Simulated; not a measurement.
# Si2La2Pd2, PBE: a self-consistent calculation at fixed positions

Program: an electronic-structure code (development build), plane waves with its own PAW datasets. The cell is a known structure type with other elements put in, then strained and with its atoms displaced. It was generated, and needn't be a real material.

## Input

Lengths are in Å, energies in eV and positions fractional. Keys for the starting density, mixing and convergence are left out.

```yaml
crystal:
  lattice:
    - [4.314073, -0.064406, 0.02027]
    - [-2.212814, 3.830692, -0.013438]
    - [0.035671, -0.006711, 7.678346]
  atoms:
    - { symbol: Si, position: [0.322208, 0.660314, 0.766615] }
    - { symbol: Si, position: [0.674066, 0.330144, 0.281275] }
    - { symbol: La, position: [0.011767, 0.015265, 0.001311] }
    - { symbol: La, position: [0.99195, 0.010718, 0.504249] }
    - { symbol: Pd, position: [0.333055, 0.654575, 0.236029] }
    - { symbol: Pd, position: [0.662142, 0.33668, 0.73026] }
kpoints:
  mp_grid: { grid: [5, 5, 3], shift: [0.0, 0.5, 0.0] }
magnetization:
  spin_polarized: false
scf:
  occupations: { method: fermi_dirac }
  lower_state_search: "off"
hamiltonian:
  pseudopotentials: { kind: paw }
  xc: pbe
basis:
  ecutwfc: 420
```

## Result

- Free energy: -27722.5490 eV per cell, -4620.4248 eV per atom (its zero depends on the PAW datasets)
- Energy extrapolated to zero smearing: -27722.4525 eV per cell
- Valence electrons: 66
- k-points at the start of the run: 38
- Spin: not polarised

Electrons near each atom are the smooth valence density's integral over a sphere (radii in Å: Si 1.40, La 1.40, Pd 1.40). The spheres may overlap, only waves up to 11 Å⁻¹ are summed, and the values aren't ionic charges.

| Atom | Electrons |
|---|---|
| Si 1 | 3.45 |
| Si 2 | 3.43 |
| La 3 | 8.25 |
| La 4 | 8.30 |
| Pd 5 | 17.44 |
| Pd 6 | 17.46 |

Long-wave Fourier components of the smooth valence density, as the integral over the cell of the density times exp(-iG·r), in electrons:

| h k l | d, Å | Re | Im |
|---|---|---|---|
| 0 0 1 | 7.678 | -0.92 | 0.15 |
| 0 0 2 | 3.839 | -18.9 | -4.99 |
| 1 -1 0 | 3.799 | -2.92 | 0.99 |
| 0 1 0 | 3.797 | -5.42 | -1.40 |
| 1 0 0 | 3.703 | -4.43 | -0.36 |
| 1 -1 1 | 3.417 | 20.6 | 2.23 |
| 0 1 -1 | 3.406 | -18.5 | 1.95 |
| 0 1 1 | 3.402 | 19.0 | 3.18 |
| 1 -1 -1 | 3.393 | -19.8 | 2.49 |
| 1 0 1 | 3.345 | -18.7 | -3.50 |
| 1 0 -1 | 3.326 | 19.3 | -3.09 |
| 1 -1 2 | 2.712 | 16.1 | 1.62 |
| 0 1 -2 | 2.702 | 19.1 | -2.28 |
| 0 1 2 | 2.698 | 17.8 | 1.56 |

This state isn't known to be the ground state.
